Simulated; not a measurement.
# Cl2SrNa, r2SCAN: a self-consistent calculation at fixed positions

Program: an electronic-structure code (development build), plane waves with its own PAW datasets. The cell is a known structure type with other elements put in, at an estimated volume. It was generated, and needn't be a real material.

## Input

Lengths are in Å, energies in eV and positions fractional. Keys for the starting density, mixing and convergence are left out.

```yaml
crystal:
  lattice:
    - [4.245552, 0.0, 0.0]
    - [-2.122776, 3.676757, 0.0]
    - [-2.122776, 1.225586, 7.238796]
  atoms:
    - { symbol: Cl, position: [0.26, 0.74, 0.78] }
    - { symbol: Cl, position: [0.74, 0.26, 0.22] }
    - { symbol: Sr, position: [0.0, 0.0, 0.0] }
    - { symbol: Na, position: [0.5, 0.5, 0.5] }
kpoints:
  mp_grid: { grid: [5, 5, 3], shift: [0.5, 0.5, 0.5] }
magnetization:
  spin_polarized: false
scf:
  occupations: { method: gaussian, width: 0.2325 }
  lower_state_search: "off"
hamiltonian:
  pseudopotentials: { kind: paw }
  xc: r2scan
basis:
  ecutwfc: 500
```

## Result

- Free energy: -7218.0967 eV per cell, -1804.5242 eV per atom (its zero depends on the PAW datasets)
- Energy extrapolated to zero smearing: -7218.0634 eV per cell
- Valence electrons: 33
- k-points at the start of the run: 24
- Spin: not polarised

Electrons near each atom are the smooth valence density's integral over a sphere (radii in Å: Cl 1.28, Sr 1.40, Na 1.40). The spheres may overlap, only waves up to 11 Å⁻¹ are summed, and the values aren't ionic charges.

| Atom | Electrons |
|---|---|
| Cl 1 | 6.26 |
| Cl 2 | 6.26 |
| Sr 3 | 8.06 |
| Na 4 | 8.16 |

Long-wave Fourier components of the smooth valence density, as its integral over the cell times exp(-iG·r), in electrons:

| h k l | d, Å | Re | Im |
|---|---|---|---|
| 0 0 1 | 7.239 | 2.39 | 0.00 |
| 1 0 0 | 3.625 | -2.01 | 0.00 |
| 1 -1 -1 | 3.625 | -2.01 | 0.00 |
| 0 1 0 | 3.625 | -2.01 | 0.00 |
| 0 0 2 | 3.619 | 4.57 | 0.00 |
| 0 1 1 | 3.482 | 3.99 | 0.00 |
| 1 0 -1 | 3.482 | 3.99 | 0.00 |
| 1 -1 0 | 3.482 | 3.98 | 0.00 |
| 1 0 1 | 3.044 | 18.4 | 0.00 |
| 1 -1 -2 | 3.044 | 18.4 | 0.00 |
| 0 1 -1 | 3.044 | 18.4 | 0.00 |
| 1 0 -2 | 2.806 | -4.21 | 0.00 |
| 0 1 2 | 2.806 | -4.21 | 0.00 |
| 1 -1 1 | 2.806 | -4.21 | 0.00 |

This state isn't known to be the ground state.
